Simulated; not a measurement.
# Bi4Se4Te2, a composed functional: a self-consistent calculation at fixed positions

Program: an electronic-structure code (development build), plane waves with its own PAW datasets. The cell is a slab in vacuum. It was generated, and needn't be a real material.

## Input

Lengths are in Å, energies in eV and positions fractional. Keys for the starting density, mixing and convergence are left out.

```yaml
crystal:
  lattice:
    - [4.116839, 0.0, 0.0]
    - [-1.87241, -10.042969, 0.0]
    - [0.0, 0.0, 23.53876573]
  atoms:
    - { symbol: Bi, position: [0.355707, 0.194443, 0.36110645] }
    - { symbol: Bi, position: [0.851835, 0.206159, 0.51305223] }
    - { symbol: Bi, position: [0.163511, 0.822026, 0.48627784] }
    - { symbol: Bi, position: [0.676141, 0.831798, 0.63889356] }
    - { symbol: Se, position: [0.057981, 0.637225, 0.38919103] }
    - { symbol: Se, position: [0.583727, 0.668282, 0.54157238] }
    - { symbol: Se, position: [0.435177, 0.382258, 0.45663598] }
    - { symbol: Se, position: [0.952869, 0.398578, 0.60970349] }
    - { symbol: Te, position: [0.770777, 0.016271, 0.42060972] }
    - { symbol: Te, position: [0.248987, 0.035146, 0.57564393] }
kpoints:
  mp_grid: { grid: [5, 2, 1], shift: [0.5, 0.5, 0.0] }
magnetization:
  spin_polarized: false
scf:
  occupations: { method: gaussian, width: 0.0165 }
hamiltonian:
  pseudopotentials: { kind: paw }
  xc:
    exchange: { pbe: { weight: 1.0, kappa: 0.588, mu: 0.2735 } }
    correlation: lyp
efield:
  axis: 3
  dipole_correction: true
basis:
  ecutwfc: 420
```

## Result

- Free energy: -85811.9122 eV per cell, -8581.1912 eV per atom (its zero depends on the PAW datasets)
- Energy extrapolated to zero smearing: -85811.9122 eV per cell
- Valence electrons: 156
- k-points at the start of the run: 5
- Spin: not polarised

Electrons near each atom are the smooth valence density's integral over a sphere (radii in Å: Bi 1.40, Se 1.40, Te 1.40). The spheres may overlap, only waves up to 11 Å⁻¹ are summed, and the values aren't ionic charges.

| Atom | Electrons |
|---|---|
| Bi 1 | 12.68 |
| Bi 2 | 12.76 |
| Bi 3 | 12.73 |
| Bi 4 | 12.66 |
| Se 5 | 14.64 |
| Se 6 | 14.83 |
| Se 7 | 14.74 |
| Se 8 | 14.63 |
| Te 9 | 14.15 |
| Te 10 | 14.14 |

Long-wave Fourier components of the smooth valence density, as its integral over the cell times exp(-iG·r), in electrons:

| h k l | d, Å | Re | Im |
|---|---|---|---|
| 0 0 1 | 23.539 | -132 | -0.64 |
| 0 0 2 | 11.769 | 72.8 | 0.85 |
| 0 1 0 | 10.043 | 9.74 | -1.12 |
| 0 1 1 | 9.237 | -16.7 | 1.49 |
| 0 1 -1 | 9.237 | 1.08 | 0.34 |
| 0 0 3 | 7.846 | -12.0 | -0.47 |
| 0 1 2 | 7.640 | 13.4 | -1.18 |
| 0 1 -2 | 7.640 | -6.14 | 0.40 |
| 0 1 3 | 6.183 | -3.35 | 0.51 |
| 0 1 -3 | 6.183 | 2.40 | -1.05 |
| 0 0 4 | 5.885 | -23.0 | -0.33 |
| 0 1 4 | 5.077 | -3.81 | -0.18 |
| 0 1 -4 | 5.077 | 3.49 | 2.08 |
| 0 2 0 | 5.021 | -11.3 | -1.13 |

This state isn't known to be the ground state.
